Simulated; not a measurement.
# O4Cu2Cl5, a composed functional: a self-consistent calculation at fixed positions

Program: an electronic-structure code (development build), plane waves with its own PAW datasets. The cell is a known structure type with other elements put in, then strained and with its atoms displaced. It was generated, and needn't be a real material.

## Input

Lengths are in Å, energies in eV and positions fractional. Keys for the starting density, mixing and convergence are left out.

```yaml
crystal:
  lattice:
    - [5.961629, 0.023209, 0.034835]
    - [-0.517087, 5.96822, -0.016093]
    - [-1.387469, 2.486168, 7.209002]
  atoms:
    - { symbol: O, position: [0.113106, 0.470451, 0.524355] }
    - { symbol: Cu, position: [0.362162, 0.529128, 0.446044] }
    - { symbol: Cl, position: [0.596416, 0.706236, 0.601425] }
    - { symbol: Cl, position: [0.948816, 0.026898, 0.273111] }
    - { symbol: Cl, position: [0.1447, 0.871944, 0.80049] }
    - { symbol: O, position: [0.508107, 0.29207, 0.435725] }
    - { symbol: Cl, position: [0.777837, 0.665025, 0.06798] }
    - { symbol: O, position: [0.862212, 0.220919, 0.844491] }
    - { symbol: O, position: [0.309929, 0.738083, 0.199132] }
    - { symbol: Cu, position: [0.010033, 0.000668, 0.002598] }
    - { symbol: Cl, position: [0.32993, 0.246211, 0.00153] }
kpoints:
  mp_grid: { grid: [3, 3, 3], shift: [0.0, 0.0, 0.0] }
magnetization:
  spin_polarized: false
scf:
  occupations: { method: methfessel_paxton, width: 0.0385 }
  lower_state_search: "off"
hamiltonian:
  pseudopotentials: { kind: paw }
  xc:
    exchange: { pbe: { weight: 1.0, kappa: 0.72, mu: 0.1839 } }
    correlation: { pbe: { weight: 1.0, beta: 0.0797 } }
basis:
  ecutwfc: 420
```

## Result

- Free energy: -20798.4502 eV per cell, -1890.7682 eV per atom (its zero depends on the PAW datasets)
- Energy extrapolated to zero smearing: -20798.4492 eV per cell
- Valence electrons: 97
- k-points at the start of the run: 14
- Spin: not polarised

Electrons near each atom are the smooth valence density's integral over a sphere (radii in Å: O 0.95, Cu 1.40, Cl 1.28). The spheres may overlap, only waves up to 11 Å⁻¹ are summed, and the values aren't ionic charges.

| Atom | Electrons |
|---|---|
| O 1 | 5.39 |
| Cu 2 | 19.96 |
| Cl 3 | 6.05 |
| Cl 4 | 6.00 |
| Cl 5 | 5.99 |
| O 6 | 5.31 |
| Cl 7 | 5.97 |
| O 8 | 5.39 |
| O 9 | 5.27 |
| Cu 10 | 19.42 |
| Cl 11 | 5.95 |

Long-wave Fourier components of the smooth valence density, as its integral over the cell times exp(-iG·r), in electrons:

| h k l | d, Å | Re | Im |
|---|---|---|---|
| 0 0 1 | 7.222 | 3.00 | -7.47 |
| 1 0 0 | 5.870 | 8.81 | -17.3 |
| 0 1 0 | 5.648 | -0.68 | 4.61 |
| 0 1 1 | 5.374 | 41.7 | 2.15 |
| 1 0 -1 | 4.944 | 36.9 | 5.03 |
| 1 -1 -1 | 4.274 | 6.58 | -13.7 |
| 1 0 1 | 4.246 | 24.2 | 16.6 |
| 1 -1 0 | 4.126 | 28.9 | 13.1 |
| 1 1 0 | 4.016 | 33.5 | 8.48 |
| 0 1 -1 | 3.880 | 32.9 | -6.42 |
| 1 1 1 | 3.713 | 13.2 | -20.5 |
| 0 1 2 | 3.622 | 3.59 | -9.05 |
| 0 0 2 | 3.611 | 30.2 | 9.13 |
| 1 -1 -2 | 3.351 | 29.9 | 4.10 |

This state isn't known to be the ground state.
